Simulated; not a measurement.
# Na4Sr2In8, PBE: a self-consistent calculation at fixed positions

Program: an electronic-structure code (development build), plane waves with its own PAW datasets. The cell is a known structure type with other elements put in, then strained and with its atoms displaced. It was generated, and needn't be a real material.

## Input

Lengths are in Å, energies in eV and positions fractional. Keys for the starting density, mixing and convergence are left out.

```yaml
crystal:
  lattice:
    - [-0.02839, 6.437404, 0.043901]
    - [9.215541, -3.258976, 0.003668]
    - [0.424181, -0.045432, -6.363643]
  atoms:
    - { symbol: Na, position: [0.220092, 0.601513, 0.18927] }
    - { symbol: Na, position: [0.610026, 0.408768, 0.289834] }
    - { symbol: Na, position: [0.817502, 0.417331, 0.77999] }
    - { symbol: Na, position: [0.382755, 0.592627, 0.667877] }
    - { symbol: Sr, position: [0.763315, 0.995662, 0.722838] }
    - { symbol: Sr, position: [0.220408, 0.008888, 0.210327] }
    - { symbol: In, position: [0.225277, 0.848801, 0.79353] }
    - { symbol: In, position: [0.336317, 0.145032, 0.731679] }
    - { symbol: In, position: [0.755698, 0.115354, 0.223972] }
    - { symbol: In, position: [0.607094, 0.820202, 0.273525] }
    - { symbol: In, position: [0.849803, 0.710351, 0.981196] }
    - { symbol: In, position: [0.131723, 0.31133, 0.454312] }
    - { symbol: In, position: [0.152546, 0.311627, 0.990399] }
    - { symbol: In, position: [0.83351, 0.688996, 0.510307] }
kpoints:
  mp_grid: { grid: [3, 2, 3], shift: [0.5, 0.5, 0.0] }
magnetization:
  spin_polarized: false
scf:
  occupations: { method: fermi_dirac }
  lower_state_search: "off"
hamiltonian:
  pseudopotentials: { kind: paw }
  xc: pbe
basis:
  ecutwfc: 420
```

## Result

- Free energy: -57817.5429 eV per cell, -4129.8245 eV per atom (its zero depends on the PAW datasets)
- Energy extrapolated to zero smearing: -57817.4169 eV per cell
- Valence electrons: 160
- k-points at the start of the run: 9
- Spin: not polarised

Electrons near each atom are the smooth valence density's integral over a sphere (radii in Å: Na 1.40, Sr 1.40, In 1.40). The spheres may overlap, only waves up to 11 Å⁻¹ are summed, and the values aren't ionic charges.

| Atom | Electrons |
|---|---|
| Na 1 | 8.37 |
| Na 2 | 8.29 |
| Na 3 | 8.32 |
| Na 4 | 8.34 |
| Sr 5 | 8.07 |
| Sr 6 | 8.08 |
| In 7 | 11.61 |
| In 8 | 11.54 |
| In 9 | 11.55 |
| In 10 | 11.62 |
| In 11 | 11.57 |
| In 12 | 11.49 |
| In 13 | 11.50 |
| In 14 | 11.55 |

Long-wave Fourier components of the smooth valence density, as its integral over the cell times exp(-iG·r), in electrons:

| h k l | d, Å | Re | Im |
|---|---|---|---|
| 0 1 0 | 9.182 | 1.32 | 4.41 |
| 0 0 1 | 6.364 | 1.46 | -0.91 |
| 1 -1 0 | 6.090 | 11.0 | 4.43 |
| 1 0 0 | 6.060 | 8.38 | -1.90 |
| 0 1 1 | 5.394 | 2.83 | 0.93 |
| 0 1 -1 | 5.082 | 6.30 | 0.18 |
| 0 2 0 | 4.591 | -15.5 | -1.38 |
| 1 -1 -1 | 4.477 | -26.1 | -3.23 |
| 1 -2 0 | 4.453 | -16.0 | -1.77 |
| 1 1 0 | 4.418 | -20.6 | -3.82 |
| 1 0 1 | 4.406 | 21.0 | -0.52 |
| 1 0 -1 | 4.371 | -5.33 | -10.5 |
| 1 -1 1 | 4.327 | 12.6 | -5.67 |
| 0 2 1 | 3.841 | -1.91 | 4.15 |

This state isn't known to be the ground state.
